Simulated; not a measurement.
# Sr8F8Zn8P8, a composed functional: a self-consistent calculation at fixed positions

Program: an electronic-structure code (development build), plane waves with its own PAW datasets. The cell is strained, with displaced atoms. It was generated, and needn't be a real material.

## Input

Lengths are in Å, energies in eV and positions fractional. Keys for the starting density, mixing and convergence are left out.

```yaml
crystal:
  lattice:
    - [8.599814, 0.229263, 0.106213]
    - [0.229263, 8.22262, 0.165847]
    - [4.418612, 0.299984, 8.833987]
  atoms:
    - { symbol: Sr, position: [0.456961, 0.142819, 0.325081] }
    - { symbol: Sr, position: [0.431236, 0.619551, 0.349427] }
    - { symbol: Sr, position: [0.965992, 0.102021, 0.337432] }
    - { symbol: Sr, position: [0.941824, 0.625899, 0.345874] }
    - { symbol: Sr, position: [0.045156, 0.36905, 0.678256] }
    - { symbol: Sr, position: [0.028109, 0.889513, 0.651065] }
    - { symbol: Sr, position: [0.530389, 0.384141, 0.650868] }
    - { symbol: Sr, position: [0.538124, 0.88619, 0.673935] }
    - { symbol: F, position: [0.393153, 0.384484, 0.493209] }
    - { symbol: F, position: [0.381758, 0.857775, 0.503152] }
    - { symbol: F, position: [0.89814, 0.385285, 0.503191] }
    - { symbol: F, position: [0.896644, 0.870355, 0.511243] }
    - { symbol: F, position: [0.10651, 0.145171, 0.507446] }
    - { symbol: F, position: [0.11785, 0.609656, 0.483759] }
    - { symbol: F, position: [0.622434, 0.130909, 0.496168] }
    - { symbol: F, position: [0.637332, 0.603768, 0.478153] }
    - { symbol: Zn, position: [0.094203, 0.385381, 0.020153] }
    - { symbol: Zn, position: [0.129148, 0.860394, 0.009275] }
    - { symbol: Zn, position: [0.619145, 0.382555, 0.007698] }
    - { symbol: Zn, position: [0.620341, 0.845939, 0.998157] }
    - { symbol: Zn, position: [0.403919, 0.129304, 0.992686] }
    - { symbol: Zn, position: [0.358562, 0.642796, 0.994316] }
    - { symbol: Zn, position: [0.889639, 0.128469, 0.980301] }
    - { symbol: Zn, position: [0.884972, 0.616683, 0.991345] }
    - { symbol: P, position: [0.277169, 0.402715, 0.175746] }
    - { symbol: P, position: [0.292241, 0.879152, 0.159087] }
    - { symbol: P, position: [0.766958, 0.353458, 0.160108] }
    - { symbol: P, position: [0.806774, 0.893281, 0.153528] }
    - { symbol: P, position: [0.190794, 0.120587, 0.850443] }
    - { symbol: P, position: [0.2128, 0.628887, 0.821056] }
    - { symbol: P, position: [0.692911, 0.116785, 0.838693] }
    - { symbol: P, position: [0.693898, 0.605, 0.856001] }
kpoints:
  mp_grid: { grid: [3, 3, 2], shift: [0.0, 0.5, 0.5] }
magnetization:
  spin_polarized: false
scf:
  occupations: { method: fermi_dirac }
  lower_state_search: "off"
hamiltonian:
  pseudopotentials: { kind: paw }
  xc: { exchange: { rpbe: 0.56, b88: 0.44 }, correlation: vwn5 }
basis:
  ecutwfc: 420
```

## Result

- Free energy: -68444.3599 eV per cell, -2138.8862 eV per atom (its zero depends on the PAW datasets)
- Energy extrapolated to zero smearing: -68444.3549 eV per cell
- Valence electrons: 272
- k-points at the start of the run: 9
- Spin: not polarised

Electrons near each atom are the smooth valence density's integral over a sphere (radii in Å: Sr 1.40, F 0.96, Zn 1.40, P 1.39). The spheres may overlap, only waves up to 11 Å⁻¹ are summed, and the values aren't ionic charges.

| Atom | Electrons |
|---|---|
| Sr 1 | 7.99 |
| Sr 2 | 8.08 |
| Sr 3 | 8.01 |
| Sr 4 | 8.08 |
| Sr 5 | 8.02 |
| Sr 6 | 8.09 |
| Sr 7 | 8.06 |
| Sr 8 | 7.98 |
| F 9 | 6.78 |
| F 10 | 6.73 |
| F 11 | 6.74 |
| F 12 | 6.79 |
| F 13 | 6.75 |
| F 14 | 6.75 |
| F 15 | 6.74 |
| F 16 | 6.76 |
| Zn 17 | 11.19 |
| Zn 18 | 11.38 |
| Zn 19 | 11.49 |
| Zn 20 | 11.27 |
| Zn 21 | 11.32 |
| Zn 22 | 11.36 |
| Zn 23 | 11.45 |
| Zn 24 | 11.23 |
| P 25 | 4.51 |
| P 26 | 4.64 |
| P 27 | 4.64 |
| P 28 | 4.55 |
| P 29 | 4.61 |
| P 30 | 4.57 |
| P 31 | 4.65 |
| P 32 | 4.74 |

Long-wave Fourier components of the smooth valence density, as its integral over the cell times exp(-iG·r), in electrons:

| h k l | d, Å | Re | Im |
|---|---|---|---|
| 0 0 1 | 8.774 | 18.4 | -0.57 |
| 0 1 0 | 8.209 | -5.20 | 1.12 |
| 1 0 1 | 7.788 | -3.03 | 1.71 |
| 1 0 0 | 7.641 | 2.93 | -0.57 |
| 0 1 1 | 6.118 | 1.68 | 6.27 |
| 0 1 -1 | 5.877 | 1.18 | -0.76 |
| 1 1 1 | 5.848 | 1.90 | -6.07 |
| 1 1 0 | 5.679 | 4.55 | 0.99 |
| 1 -1 0 | 5.510 | -3.27 | 0.59 |
| 1 -1 1 | 5.471 | -11.6 | -0.32 |
| 1 0 2 | 4.890 | -0.01 | 0.62 |
| 1 0 -1 | 4.781 | 1.00 | 0.79 |
| 0 0 2 | 4.387 | 94.4 | 3.38 |
| 1 1 2 | 4.325 | 3.93 | -3.80 |

This state isn't known to be the ground state.
